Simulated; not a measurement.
# C4PNH10, a composed functional: a self-consistent calculation at fixed positions

Program: an electronic-structure code (development build), plane waves with its own PAW datasets. The system is an isolated atom, molecule or cluster in a periodic box.

## Input

Lengths are in Å, energies in eV and positions fractional. Keys for the starting density, mixing and convergence are left out.

```yaml
crystal:
  lattice:
    - [14.680504, 0.0, 0.0]
    - [0.0, 16.154892, 0.0]
    - [0.0, 0.0, 16.843422]
  atoms:
    - { symbol: C, position: [0.450203599, 0.568080903, 0.39088424] }
    - { symbol: P, position: [0.543022073, 0.596872916, 0.427355283] }
    - { symbol: C, position: [0.561133511, 0.593996592, 0.535088977] }
    - { symbol: "N", position: [0.485150562, 0.54598451, 0.57713538] }
    - { symbol: C, position: [0.512141446, 0.458370819, 0.570798251] }
    - { symbol: C, position: [0.443512141, 0.407935172, 0.61312582] }
    - { symbol: H, position: [0.436401134, 0.567247002, 0.328024051] }
    - { symbol: H, position: [0.392848314, 0.548981705, 0.424296569] }
    - { symbol: H, position: [0.62364728, 0.566697822, 0.551781799] }
    - { symbol: H, position: [0.556490179, 0.657995388, 0.557076731] }
    - { symbol: H, position: [0.485838444, 0.564122179, 0.632066835] }
    - { symbol: H, position: [0.576277754, 0.453237764, 0.597255431] }
    - { symbol: H, position: [0.520432323, 0.440074263, 0.51052641] }
    - { symbol: H, position: [0.433981253, 0.428442993, 0.671975949] }
    - { symbol: H, position: [0.37635272, 0.409958989, 0.580589602] }
    - { symbol: H, position: [0.462427226, 0.342004612, 0.61453523] }
kpoints:
  mp_grid: { grid: [1, 1, 1], shift: [0.0, 0.0, 0.0] }
magnetization:
  spin_polarized: false
scf:
  occupations: { method: fermi_dirac, width: 0.0119 }
  lower_state_search: "off"
hamiltonian:
  pseudopotentials: { kind: paw }
  xc: { exchange: r2scan, correlation: pbe }
basis:
  ecutwfc: 500
```

## Result

- Free energy: -2311.1204 eV per cell, -144.4450 eV per atom (its zero depends on the PAW datasets)
- Energy extrapolated to zero smearing: -2311.1204 eV per cell
- Valence electrons: 36
- k-points at the start of the run: 1
- Spin: not polarised

Electrons near each atom are the smooth valence density's integral over a sphere (radii in Å: C 1.06, P 1.39, N 1.02, H 0.66). The spheres may overlap, only waves up to 11 Å⁻¹ are summed, and the values aren't ionic charges.

| Atom | Electrons |
|---|---|
| C 1 | 4.52 |
| P 2 | 5.42 |
| C 3 | 4.57 |
| N 4 | 5.49 |
| C 5 | 4.89 |
| C 6 | 4.71 |
| H 7 | 0.88 |
| H 8 | 0.91 |
| H 9 | 0.93 |
| H 10 | 0.87 |
| H 11 | 1.08 |
| H 12 | 0.97 |
| H 13 | 0.93 |
| H 14 | 0.93 |
| H 15 | 0.84 |
| H 16 | 0.87 |

Long-wave Fourier components of the smooth valence density, as its integral over the cell times exp(-iG·r), in electrons:

| h k l | d, Å | Re | Im |
|---|---|---|---|
| 0 0 1 | 16.843 | -29.9 | 5.34 |
| 0 1 0 | 16.155 | -30.9 | 4.76 |
| 1 0 0 | 14.681 | -33.1 | -0.76 |
| 0 1 1 | 11.659 | 29.7 | -9.13 |
| 0 1 -1 | 11.659 | 21.5 | 0.13 |
| 1 0 1 | 11.067 | 27.7 | -5.17 |
| 1 0 -1 | 11.067 | 27.2 | 4.90 |
| 1 1 0 | 10.865 | 26.1 | -3.51 |
| 1 -1 0 | 10.865 | 30.7 | 5.19 |
| 1 1 1 | 9.130 | -25.3 | 7.19 |
| 1 1 -1 | 9.130 | -17.8 | 0.91 |
| 1 -1 1 | 9.130 | -21.9 | 1.45 |
| 1 -1 -1 | 9.130 | -29.2 | -9.76 |
| 0 0 2 | 8.422 | 15.2 | -8.91 |

This state isn't known to be the ground state.
